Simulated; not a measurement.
# O4, PBEsol: a self-consistent calculation at fixed positions

Program: an electronic-structure code (development build), plane waves with its own PAW datasets. The cell is a known structure type with other elements put in, then strained and with its atoms displaced. It was generated, and needn't be a real material.

## Input

Lengths are in Å, energies in eV and positions fractional. Keys for the starting density, mixing and convergence are left out.

```yaml
crystal:
  lattice:
    - [-2.045096, -0.014853, 1.354372]
    - [-0.019919, -5.380666, 0.028164]
    - [2.064431, 0.000383, 1.383159]
  atoms:
    - { symbol: O, position: [0.125685, 0.900407, 0.093486] }
    - { symbol: O, position: [0.666031, 0.614758, 0.673722] }
    - { symbol: O, position: [0.808887, 0.102592, 0.849171] }
    - { symbol: O, position: [0.415063, 0.380765, 0.396426] }
kpoints:
  mp_grid: { grid: [8, 4, 8], shift: [0.0, 0.0, 0.0] }
magnetization:
  spin_polarized: false
scf:
  occupations: { method: tetrahedron }
  lower_state_search: "off"
hamiltonian:
  pseudopotentials: { kind: paw }
  xc: pbesol
basis:
  ecutwfc: 420
```

## Result

- Free energy: -2228.3531 eV per cell, -557.0883 eV per atom (its zero depends on the PAW datasets)
- Valence electrons: 24
- k-points at the start of the run: 132
- Spin: not polarised

Electrons near each atom are the smooth valence density's integral over a sphere (radii in Å: O 0.95). The spheres may overlap, only waves up to 11 Å⁻¹ are summed, and the values aren't ionic charges.

| Atom | Electrons |
|---|---|
| O 1 | 5.62 |
| O 2 | 5.41 |
| O 3 | 5.63 |
| O 4 | 5.41 |

Long-wave Fourier components of the smooth valence density, as its integral over the cell times exp(-iG·r), in electrons:

| h k l | d, Å | Re | Im |
|---|---|---|---|
| 0 1 0 | 5.380 | 0.64 | -0.18 |
| 0 2 0 | 2.690 | 2.92 | -0.03 |
| 0 0 1 | 2.293 | 0.55 | 1.78 |
| 1 0 0 | 2.263 | -1.02 | 1.88 |
| 0 1 1 | 2.113 | 5.66 | 1.06 |
| 0 1 -1 | 2.106 | 6.73 | 1.20 |
| 1 1 0 | 2.096 | 5.72 | 1.04 |
| 1 -1 0 | 2.077 | 5.22 | -1.66 |
| 1 0 -1 | 2.055 | 11.5 | -0.04 |
| 1 1 -1 | 1.924 | 0.71 | 0.17 |
| 1 -1 -1 | 1.915 | -0.17 | 0.30 |
| 0 3 0 | 1.793 | 1.31 | 0.18 |
| 0 2 1 | 1.749 | 7.40 | 0.02 |
| 1 2 0 | 1.743 | 7.41 | 0.15 |

This state isn't known to be the ground state.
